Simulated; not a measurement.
# Rb4Nb4O12, a composed functional: a self-consistent calculation at fixed positions

Program: an electronic-structure code (development build), plane waves with its own PAW datasets. The cell is disordered. It was generated, and needn't be a real material.

## Input

Lengths are in Å, energies in eV and positions fractional. Keys for the starting density, mixing and convergence are left out.

```yaml
crystal:
  lattice:
    - [7.062541, 0.517704, -0.189532]
    - [0.968767, 6.782909, -1.014839]
    - [0.038941, -0.738056, 6.777615]
  atoms:
    - { symbol: Rb, position: [0.857528, 0.934421, 0.584321] }
    - { symbol: Rb, position: [0.445391, 0.291439, 0.352353] }
    - { symbol: Rb, position: [0.77431, 0.865668, 0.072982] }
    - { symbol: Rb, position: [0.998158, 0.372403, 0.827931] }
    - { symbol: Nb, position: [0.229911, 0.659903, 0.705607], spin: 1.0 }
    - { symbol: Nb, position: [0.838994, 0.499547, 0.294494], spin: -1.0 }
    - { symbol: Nb, position: [0.623343, 0.6252, 0.665474], spin: 1.0 }
    - { symbol: Nb, position: [0.50392, 0.543351, 0.029416], spin: -1.0 }
    - { symbol: O, position: [0.172629, 0.091767, 0.46092] }
    - { symbol: O, position: [0.306273, 0.967121, 0.746369] }
    - { symbol: O, position: [0.439248, 0.059388, 0.986515] }
    - { symbol: O, position: [0.260739, 0.856565, 0.492299] }
    - { symbol: O, position: [0.194496, 0.976388, 0.211692] }
    - { symbol: O, position: [0.501659, 0.103965, 0.699166] }
    - { symbol: O, position: [0.339137, 0.291753, 0.966108] }
    - { symbol: O, position: [0.843309, 0.207935, 0.061994] }
    - { symbol: O, position: [0.657061, 0.167515, 0.904118] }
    - { symbol: O, position: [0.213575, 0.503954, 0.130081] }
    - { symbol: O, position: [0.144034, 0.710603, 0.033455] }
    - { symbol: O, position: [0.106951, 0.176061, 0.10565] }
kpoints:
  mp_grid: { grid: [3, 3, 3], shift: [0.5, 0.5, 0.5] }
magnetization:
  spin_polarized: true
scf:
  occupations: { method: cold, width: 0.0416 }
hamiltonian:
  pseudopotentials: { kind: paw }
  xc: { exchange: pbe, correlation: lda }
basis:
  ecutwfc: 420
```

## Result

- Free energy: -38488.0337 eV per cell, -1924.4017 eV per atom (its zero depends on the PAW datasets)
- Energy extrapolated to zero smearing: -38488.0347 eV per cell
- Valence electrons: 160
- k-points at the start of the run: 14
- Spin: collinear
- Total spin moment of the cell: about -0.3 μB

Electrons near each atom are the smooth valence density's integral over a sphere (radii in Å: Rb 1.40, Nb 1.40, O 0.95). The spheres may overlap, only waves up to 11 Å⁻¹ are summed, and the values aren't ionic charges. The spin moments are the program's own, from other spheres that don't overlap.

| Atom | Electrons | Spin moment, μB |
|---|---|---|
| Rb 1 | 7.59 | -0.01 |
| Rb 2 | 7.59 | 0.00 |
| Rb 3 | 7.63 | -0.01 |
| Rb 4 | 7.62 | 0.00 |
| Nb 5 | 11.26 | -0.45 |
| Nb 6 | 11.22 | -0.80 |
| Nb 7 | 11.33 | 0.69 |
| Nb 8 | 11.14 | -0.06 |
| O 9 | 5.42 | -0.15 |
| O 10 | 5.41 | 0.13 |
| O 11 | 5.45 | 0.16 |
| O 12 | 5.47 | -0.09 |
| O 13 | 5.34 | 0.02 |
| O 14 | 5.40 | 0.68 |
| O 15 | 5.52 | 0.02 |
| O 16 | 5.54 | 0.12 |
| O 17 | 5.50 | 0.10 |
| O 18 | 5.53 | -0.05 |
| O 19 | 5.54 | 0.02 |
| O 20 | 5.39 | 0.26 |

Long-wave Fourier components of the smooth valence density, as the integral over the cell of the density times exp(-iG·r), in electrons:

| h k l | d, Å | Re | Im |
|---|---|---|---|
| 1 0 0 | 6.916 | -8.23 | -14.8 |
| 0 0 1 | 6.598 | 21.6 | 6.50 |
| 0 1 0 | 6.549 | -3.60 | -1.32 |
| 0 1 -1 | 5.369 | 3.86 | -19.5 |
| 1 1 0 | 5.365 | 5.37 | -6.65 |
| 1 0 1 | 4.838 | -1.28 | -13.6 |
| 1 0 -1 | 4.712 | -5.61 | 13.1 |
| 1 1 -1 | 4.599 | 3.94 | 10.8 |
| 1 -1 0 | 4.315 | 0.12 | -10.8 |
| 0 1 1 | 4.156 | -17.1 | -8.20 |
| 1 -1 1 | 3.956 | -12.3 | 1.89 |
| 1 1 1 | 3.830 | -4.66 | 12.7 |
| 2 0 0 | 3.458 | -16.3 | -0.78 |
| 2 1 0 | 3.371 | 1.17 | -15.7 |

This state isn't known to be the ground state.
